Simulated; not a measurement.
# LuCu, a composed functional: a self-consistent calculation at fixed positions

Program: an electronic-structure code (development build), plane waves with its own PAW datasets. The cell is a known structure type with other elements put in, then strained and with its atoms displaced. It was generated, and needn't be a real material.

## Input

Lengths are in Å, energies in eV and positions fractional. Keys for the starting density, mixing and convergence are left out.

```yaml
crystal:
  lattice:
    - [3.331033, 0.056057, 0.049724]
    - [0.056057, 3.334345, -0.051616]
    - [0.049724, -0.051616, 3.436117]
  atoms:
    - { symbol: Lu, position: [0.506988, 0.52542, 0.490196] }
    - { symbol: Cu, position: [0.998612, 0.00186, 0.015844], spin: 1.0 }
kpoints:
  mp_grid: { grid: [3, 3, 3], shift: [0, 0, 0] }
magnetization:
  spin_polarized: true
scf:
  occupations: { method: fermi_dirac }
hamiltonian:
  pseudopotentials: { kind: paw }
  xc:
    exchange: pbe
    correlation: pbe
    exx: { coeff: 0.325, omega: 0.317 }
basis:
  ecutwfc: 420
```

## Result

The hybrid ran on the mesh above. Its free energy and density were then corrected to a 5×5×5 mesh, by adding the change that a PBE run showed between the two meshes.

- Free energy: -21356.4041 eV per cell, -10678.2020 eV per atom (its zero depends on the PAW datasets)
- Valence electrons: 44
- k-points at the start of the run: 14
- Spin: collinear
- Total spin moment of the cell: about 0.5 μB

Electrons near each atom are the smooth valence density's integral over a sphere (radii in Å: Lu 1.40, Cu 1.40). The spheres may overlap, only waves up to 11 Å⁻¹ are summed, and the values aren't ionic charges. The spin moments are the program's own, from other spheres that don't overlap.

| Atom | Electrons | Spin moment, μB |
|---|---|---|
| Lu 1 | 22.86 | 0.13 |
| Cu 2 | 18.63 | 0.10 |

Long-wave Fourier components of the smooth valence density, as the integral over the cell of the density times exp(-iG·r), in electrons:

| h k l | d, Å | Re | Im |
|---|---|---|---|
| 0 0 1 | 3.434 | -2.98 | -2.69 |
| 0 1 0 | 3.332 | -2.59 | 2.72 |
| 1 0 0 | 3.329 | -2.80 | 0.93 |
| 0 1 -1 | 2.429 | 27.6 | -2.12 |
| 1 0 1 | 2.427 | 27.9 | -0.93 |
| 1 1 0 | 2.396 | 27.4 | -3.02 |
| 1 0 -1 | 2.355 | 27.2 | -0.14 |
| 0 1 1 | 2.355 | 27.2 | -2.85 |
| 1 -1 0 | 2.315 | 26.9 | 1.91 |
| 1 1 -1 | 1.966 | -0.85 | 4.34 |
| 1 1 1 | 1.964 | -1.15 | 0.61 |
| 1 -1 1 | 1.959 | -1.06 | -3.07 |
| 1 -1 -1 | 1.883 | -1.11 | 0.65 |
| 0 0 2 | 1.717 | 20.2 | -0.69 |

This state isn't known to be the ground state. The atoms' spin moments are those before the correction to the finer mesh.
